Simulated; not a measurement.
# Si2Nb6, r2SCAN: a self-consistent calculation at fixed positions

Program: an electronic-structure code (development build), plane waves with its own PAW datasets. The cell is a known structure type with other elements put in, at an estimated volume. It was generated, and needn't be a real material.

## Input

Lengths are in Å, energies in eV and positions fractional. Keys for the starting density, mixing and convergence are left out.

```yaml
crystal:
  lattice:
    - [5.04622317, 0.0, 0.0]
    - [0.0, 5.04622317, 0.0]
    - [0.0, 0.0, 5.04622317]
  atoms:
    - { symbol: Si, position: [0.0, 0.0, 0.0] }
    - { symbol: Si, position: [0.5, 0.5, 0.5] }
    - { symbol: Nb, position: [0.25, 0.0, 0.5] }
    - { symbol: Nb, position: [0.5, 0.75, 0.0] }
    - { symbol: Nb, position: [0.75, 0.0, 0.5] }
    - { symbol: Nb, position: [0.5, 0.25, 0.0] }
    - { symbol: Nb, position: [0.0, 0.5, 0.75] }
    - { symbol: Nb, position: [0.0, 0.5, 0.25] }
kpoints:
  mp_grid: { grid: [4, 4, 4], shift: [0.0, 0.0, 0.0] }
magnetization:
  spin_polarized: false
scf:
  occupations: { method: fermi_dirac, width: 0.0527 }
  lower_state_search: "off"
hamiltonian:
  pseudopotentials: { kind: paw }
  xc: r2scan
basis:
  ecutwfc: 500
```

## Result

- Free energy: -28663.2612 eV per cell, -3582.9077 eV per atom (its zero depends on the PAW datasets)
- Energy extrapolated to zero smearing: -28663.2300 eV per cell
- Valence electrons: 86
- k-points at the start of the run: 10
- Spin: not polarised

Electrons near each atom are the smooth valence density's integral over a sphere (radii in Å: Si 1.40, Nb 1.40). The spheres may overlap, only waves up to 11 Å⁻¹ are summed, and the values aren't ionic charges.

| Atom | Electrons |
|---|---|
| Si 1 | 3.64 |
| Si 2 | 3.64 |
| Nb 3 | 11.65 |
| Nb 4 | 11.65 |
| Nb 5 | 11.65 |
| Nb 6 | 11.65 |
| Nb 7 | 11.65 |
| Nb 8 | 11.65 |

Long-wave Fourier components of the smooth valence density, as its integral over the cell times exp(-iG·r), in electrons:

| h k l | d, Å | Re | Im |
|---|---|---|---|
| 0 1 1 | 3.568 | -12.9 | 0.00 |
| 0 1 -1 | 3.568 | -12.9 | 0.00 |
| 1 0 1 | 3.568 | -12.9 | 0.00 |
| 1 0 -1 | 3.568 | -12.9 | 0.00 |
| 1 1 0 | 3.568 | -12.9 | 0.00 |
| 1 -1 0 | 3.568 | -12.9 | 0.00 |
| 0 0 2 | 2.523 | 12.0 | 0.00 |
| 0 2 0 | 2.523 | 12.0 | 0.00 |
| 2 0 0 | 2.523 | 12.0 | 0.00 |
| 0 1 2 | 2.257 | 18.2 | 0.00 |
| 0 1 -2 | 2.257 | 18.2 | 0.00 |
| 0 2 1 | 2.257 | -18.2 | 0.00 |
| 0 2 -1 | 2.257 | -18.2 | 0.00 |
| 1 0 2 | 2.257 | -18.2 | 0.00 |

This state isn't known to be the ground state.
